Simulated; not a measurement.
# S4Cs2Ni3, r2SCAN: a self-consistent calculation at fixed positions

Program: an electronic-structure code (development build), plane waves with its own PAW datasets. The cell is a known structure type with other elements put in, then strained and with its atoms displaced. It was generated, and needn't be a real material.

## Input

Lengths are in Å, energies in eV and positions fractional. Keys for the starting density, mixing and convergence are left out.

```yaml
crystal:
  lattice:
    - [3.0234, -0.033984, 5.10775]
    - [3.095237, -6.851354, 0.003148]
    - [3.079826, -0.005066, -5.13967]
  atoms:
    - { symbol: S, position: [0.57745, 0.220614, 0.216802] }
    - { symbol: S, position: [0.226049, 0.188601, 0.576567] }
    - { symbol: S, position: [0.442013, 0.797935, 0.732309] }
    - { symbol: S, position: [0.767684, 0.795636, 0.420228] }
    - { symbol: Cs, position: [0.124798, 0.690389, 0.120206] }
    - { symbol: Cs, position: [0.803148, 0.315033, 0.812871] }
    - { symbol: Ni, position: [0.532355, 0.975092, 0.514885] }
    - { symbol: Ni, position: [0.993871, 0.010168, 0.498754] }
    - { symbol: Ni, position: [0.503356, 0.00385, 0.945642] }
kpoints:
  mp_grid: { grid: [4, 3, 4], shift: [0.0, 0.0, 0.5] }
magnetization:
  spin_polarized: false
scf:
  occupations: { method: cold, width: 0.0379 }
  lower_state_search: "off"
hamiltonian:
  pseudopotentials: { kind: paw }
  xc: r2scan
basis:
  ecutwfc: 500
```

## Result

- Free energy: -32537.4741 eV per cell, -3615.2749 eV per atom (its zero depends on the PAW datasets)
- Energy extrapolated to zero smearing: -32537.4741 eV per cell
- Valence electrons: 96
- k-points at the start of the run: 24
- Spin: not polarised

Electrons near each atom are the smooth valence density's integral over a sphere (radii in Å: S 1.32, Cs 1.40, Ni 1.38). The spheres may overlap, only waves up to 11 Å⁻¹ are summed, and the values aren't ionic charges.

| Atom | Electrons |
|---|---|
| S 1 | 5.38 |
| S 2 | 5.81 |
| S 3 | 5.67 |
| S 4 | 5.50 |
| Cs 5 | 6.70 |
| Cs 6 | 6.70 |
| Ni 7 | 18.22 |
| Ni 8 | 18.13 |
| Ni 9 | 18.15 |

Long-wave Fourier components of the smooth valence density, as its integral over the cell times exp(-iG·r), in electrons:

| h k l | d, Å | Re | Im |
|---|---|---|---|
| 0 1 0 | 6.831 | 51.0 | 1.25 |
| 1 0 -1 | 5.123 | -12.9 | 4.46 |
| 0 1 1 | 4.929 | -17.8 | 5.29 |
| 0 0 1 | 4.902 | -18.0 | 8.07 |
| 1 1 0 | 4.898 | -15.9 | 1.73 |
| 1 0 0 | 4.853 | -16.7 | 6.10 |
| 1 1 -1 | 4.110 | -20.1 | 9.40 |
| 1 -1 -1 | 4.088 | -20.5 | -1.17 |
| 0 2 1 | 3.459 | -18.9 | 2.03 |
| 1 2 0 | 3.455 | -19.9 | -5.05 |
| 0 1 -1 | 3.432 | -20.6 | -7.64 |
| 0 2 0 | 3.416 | 26.4 | 2.25 |
| 1 -1 0 | 3.408 | -18.3 | 4.51 |
| 1 1 1 | 3.051 | 3.04 | -2.62 |

This state isn't known to be the ground state.
